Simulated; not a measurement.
# K4P6Na2, BLYP: a self-consistent calculation at fixed positions

Program: an electronic-structure code (development build), plane waves with its own PAW datasets. The cell is a known structure type with other elements put in, at an estimated volume, with no exact symmetry. It was generated, and needn't be a real material.

## Input

Lengths are in Å, energies in eV and positions fractional. Keys for the starting density, mixing and convergence are left out.

```yaml
crystal:
  lattice:
    - [-0.03229472, -0.07687123, 6.53193346]
    - [6.53034725, 0.07142399, -0.03239973]
    - [3.3613288, 7.31890894, -3.36855813]
  atoms:
    - { symbol: K, position: [0.795998, 0.402561, 0.632323] }
    - { symbol: K, position: [0.192856, 0.558725, 0.357081] }
    - { symbol: K, position: [0.633696, 0.102934, 0.325199] }
    - { symbol: K, position: [0.315258, 0.879039, 0.690537] }
    - { symbol: P, position: [0.591091, 0.596705, 0.205874] }
    - { symbol: P, position: [0.43606, 0.377633, 0.778018] }
    - { symbol: P, position: [0.899908, 0.778938, 0.77332] }
    - { symbol: P, position: [0.143918, 0.232719, 0.193886] }
    - { symbol: Na, position: [0.248819, 0.98517, 0.987888] }
    - { symbol: Na, position: [0.713355, 0.0114, 0.994595] }
    - { symbol: P, position: [0.750356, 0.506151, 0.01676] }
    - { symbol: P, position: [0.267921, 0.499149, 0.041425] }
kpoints:
  mp_grid: { grid: [3, 3, 3], shift: [0.0, 0.0, 0.0] }
magnetization:
  spin_polarized: false
scf:
  occupations: { method: fermi_dirac }
  lower_state_search: "off"
hamiltonian:
  pseudopotentials: { kind: paw }
  xc: blyp
basis:
  ecutwfc: 420
```

## Result

- Free energy: -13712.3329 eV per cell, -1142.6944 eV per atom (its zero depends on the PAW datasets)
- Energy extrapolated to zero smearing: -13712.2771 eV per cell
- Valence electrons: 84
- k-points at the start of the run: 14
- Spin: not polarised

Electrons near each atom are the smooth valence density's integral over a sphere (radii in Å: K 1.40, P 1.39, Na 1.40). The spheres may overlap, only waves up to 11 Å⁻¹ are summed, and the values aren't ionic charges.

| Atom | Electrons |
|---|---|
| K 1 | 7.89 |
| K 2 | 7.90 |
| K 3 | 7.92 |
| K 4 | 7.89 |
| P 5 | 4.55 |
| P 6 | 4.31 |
| P 7 | 4.26 |
| P 8 | 4.62 |
| Na 9 | 8.33 |
| Na 10 | 8.39 |
| P 11 | 4.18 |
| P 12 | 4.69 |

Long-wave Fourier components of the smooth valence density, as its integral over the cell times exp(-iG·r), in electrons:

| h k l | d, Å | Re | Im |
|---|---|---|---|
| 0 0 1 | 7.242 | 12.3 | -0.07 |
| 1 0 -1 | 6.006 | -0.82 | -2.74 |
| 0 1 1 | 6.001 | 4.92 | 4.53 |
| 0 1 0 | 5.904 | 1.66 | -1.27 |
| 1 0 0 | 5.901 | -6.87 | -1.54 |
| 1 -1 -1 | 4.639 | -4.74 | 0.68 |
| 1 1 0 | 4.595 | 2.41 | 1.44 |
| 1 -1 -2 | 3.965 | 5.27 | 3.65 |
| 1 0 -2 | 3.927 | -0.47 | 3.55 |
| 0 1 2 | 3.923 | 7.58 | 3.56 |
| 1 1 -1 | 3.882 | -13.4 | -5.77 |
| 1 1 1 | 3.878 | 8.33 | 3.40 |
| 1 -1 0 | 3.850 | -12.9 | -2.10 |
| 0 1 -1 | 3.842 | 16.5 | -1.93 |

This state isn't known to be the ground state.
